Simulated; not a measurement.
# YbTeCa5O5, r2SCAN: a self-consistent calculation at fixed positions

Program: an electronic-structure code (development build), plane waves with its own PAW datasets. The cell is a stack of two films. It was generated, and needn't be a real material.

## Input

Lengths are in Å, energies in eV and positions fractional. Keys for the starting density, mixing and convergence are left out.

```yaml
crystal:
  lattice:
    - [4.011041, 0.007935, -0.002474]
    - [-2.012392, -3.46322, -0.003722]
    - [-0.009846, 0.022789, 16.003539]
  atoms:
    - { symbol: Yb, position: [0.995521, 0.731866, 0.071728] }
    - { symbol: Te, position: [0.352008, 0.380164, 0.222118] }
    - { symbol: Ca, position: [0.689938, 0.85023, 0.405019] }
    - { symbol: Ca, position: [0.340721, 0.181487, 0.536329] }
    - { symbol: Ca, position: [0.021492, 0.510596, 0.678363] }
    - { symbol: Ca, position: [0.665361, 0.858772, 0.811191] }
    - { symbol: Ca, position: [0.37753, 0.246113, 0.941235] }
    - { symbol: O, position: [0.341348, 0.187669, 0.331954] }
    - { symbol: O, position: [0.030326, 0.548815, 0.467757] }
    - { symbol: O, position: [0.662453, 0.851626, 0.613473] }
    - { symbol: O, position: [0.324445, 0.203403, 0.731106] }
    - { symbol: O, position: [0.008641, 0.552721, 0.873739] }
kpoints:
  mp_grid: { grid: [5, 5, 2], shift: [0.5, 0.0, 0.5] }
magnetization:
  spin_polarized: false
scf:
  occupations: { method: fermi_dirac, width: 0.1004 }
  lower_state_search: standard
hamiltonian:
  pseudopotentials: { kind: paw }
  xc: r2scan
basis:
  ecutwfc: 500
```

## Result

- Free energy: -32763.2581 eV per cell, -2730.2715 eV per atom (its zero depends on the PAW datasets)
- Energy extrapolated to zero smearing: -32763.2019 eV per cell
- Valence electrons: 120
- k-points at the start of the run: 25
- Spin: not polarised

Electrons near each atom are the smooth valence density's integral over a sphere (radii in Å: Yb 1.40, Te 1.40, Ca 1.40, O 0.95). The spheres may overlap, only waves up to 11 Å⁻¹ are summed, and the values aren't ionic charges.

| Atom | Electrons |
|---|---|
| Yb 1 | 22.03 |
| Te 2 | 14.27 |
| Ca 3 | 8.40 |
| Ca 4 | 8.43 |
| Ca 5 | 8.53 |
| Ca 6 | 8.46 |
| Ca 7 | 8.56 |
| O 8 | 5.70 |
| O 9 | 5.62 |
| O 10 | 5.61 |
| O 11 | 5.62 |
| O 12 | 5.61 |

Long-wave Fourier components of the smooth valence density, as its integral over the cell times exp(-iG·r), in electrons:

| h k l | d, Å | Re | Im |
|---|---|---|---|
| 0 0 1 | 16.003 | 5.10 | -0.02 |
| 0 0 2 | 8.002 | 3.52 | -7.16 |
| 0 0 3 | 5.335 | -0.49 | -9.16 |
| 0 0 4 | 4.001 | -1.35 | -4.93 |
| 1 -1 0 | 3.476 | 14.1 | -18.8 |
| 1 0 0 | 3.464 | 6.67 | -12.6 |
| 0 1 0 | 3.459 | -8.63 | 6.78 |
| 1 -1 1 | 3.397 | -7.85 | -30.7 |
| 1 -1 -1 | 3.397 | 8.30 | -5.91 |
| 1 0 -1 | 3.387 | 22.0 | -3.01 |
| 1 0 1 | 3.384 | 5.93 | -1.37 |
| 0 1 -1 | 3.383 | -5.72 | 6.72 |
| 0 1 1 | 3.379 | -6.57 | 15.3 |
| 0 0 5 | 3.201 | -6.67 | -16.7 |

This state isn't known to be the ground state.
